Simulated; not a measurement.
# Ge4Ca2Be4, PBEsol: a self-consistent calculation at fixed positions

Program: an electronic-structure code (development build), plane waves with its own PAW datasets. The cell is strained, with displaced atoms. It was generated, and needn't be a real material.

## Input

Lengths are in Å, energies in eV and positions fractional. Keys for the starting density, mixing and convergence are left out.

```yaml
crystal:
  lattice:
    - [3.984229, 0.015147, -0.002227]
    - [0.015147, 3.973715, 0.024573]
    - [-0.005495, 0.060639, 9.924535]
  atoms:
    - { symbol: Ge, position: [0.250892, 0.228827, 0.350785] }
    - { symbol: Ge, position: [0.784344, 0.793803, 0.644004] }
    - { symbol: Ca, position: [0.289645, 0.217722, 0.731767] }
    - { symbol: Ca, position: [0.743781, 0.838357, 0.240464] }
    - { symbol: Be, position: [0.171427, 0.197081, 0.122077] }
    - { symbol: Be, position: [0.715542, 0.739772, 0.910092] }
    - { symbol: Ge, position: [0.667926, 0.253872, 0.019742] }
    - { symbol: Ge, position: [0.16105, 0.728026, 0.006738] }
    - { symbol: Be, position: [0.730608, 0.190393, 0.511296] }
    - { symbol: Be, position: [0.281026, 0.738189, 0.499844] }
kpoints:
  mp_grid: { grid: [5, 5, 2], shift: [0.5, 0.0, 0.0] }
magnetization:
  spin_polarized: false
scf:
  occupations: { method: fermi_dirac }
  lower_state_search: "off"
hamiltonian:
  pseudopotentials: { kind: paw }
  xc: pbesol
basis:
  ecutwfc: 420
```

## Result

- Free energy: -20963.3166 eV per cell, -2096.3317 eV per atom (its zero depends on the PAW datasets)
- Energy extrapolated to zero smearing: -20963.2805 eV per cell
- Valence electrons: 84
- k-points at the start of the run: 26
- Spin: not polarised

Electrons near each atom are the smooth valence density's integral over a sphere (radii in Å: Ge 1.40, Ca 1.40, Be 1.31). The spheres may overlap, only waves up to 11 Å⁻¹ are summed, and the values aren't ionic charges.

| Atom | Electrons |
|---|---|
| Ge 1 | 13.10 |
| Ge 2 | 13.21 |
| Ca 3 | 8.59 |
| Ca 4 | 8.70 |
| Be 5 | 2.38 |
| Be 6 | 2.28 |
| Ge 7 | 13.29 |
| Ge 8 | 13.29 |
| Be 9 | 1.94 |
| Be 10 | 1.77 |

Long-wave Fourier components of the smooth valence density, as its integral over the cell times exp(-iG·r), in electrons:

| h k l | d, Å | Re | Im |
|---|---|---|---|
| 0 0 1 | 9.924 | 9.19 | -2.72 |
| 0 0 2 | 4.962 | 4.94 | -7.21 |
| 1 0 0 | 3.984 | 0.75 | 0.37 |
| 0 1 0 | 3.973 | 8.42 | -1.18 |
| 0 1 1 | 3.704 | -11.3 | -0.11 |
| 1 0 -1 | 3.699 | 4.19 | 0.85 |
| 1 0 1 | 3.696 | -4.85 | 1.82 |
| 0 1 -1 | 3.673 | 2.38 | 2.21 |
| 0 0 3 | 3.308 | 37.7 | -3.44 |
| 0 1 2 | 3.120 | 8.37 | -0.37 |
| 1 0 -2 | 3.108 | -17.2 | 2.11 |
| 1 0 2 | 3.105 | 20.0 | -0.81 |
| 0 1 -2 | 3.083 | -21.6 | 3.98 |
| 1 1 0 | 2.824 | -11.9 | 16.3 |

This state isn't known to be the ground state.
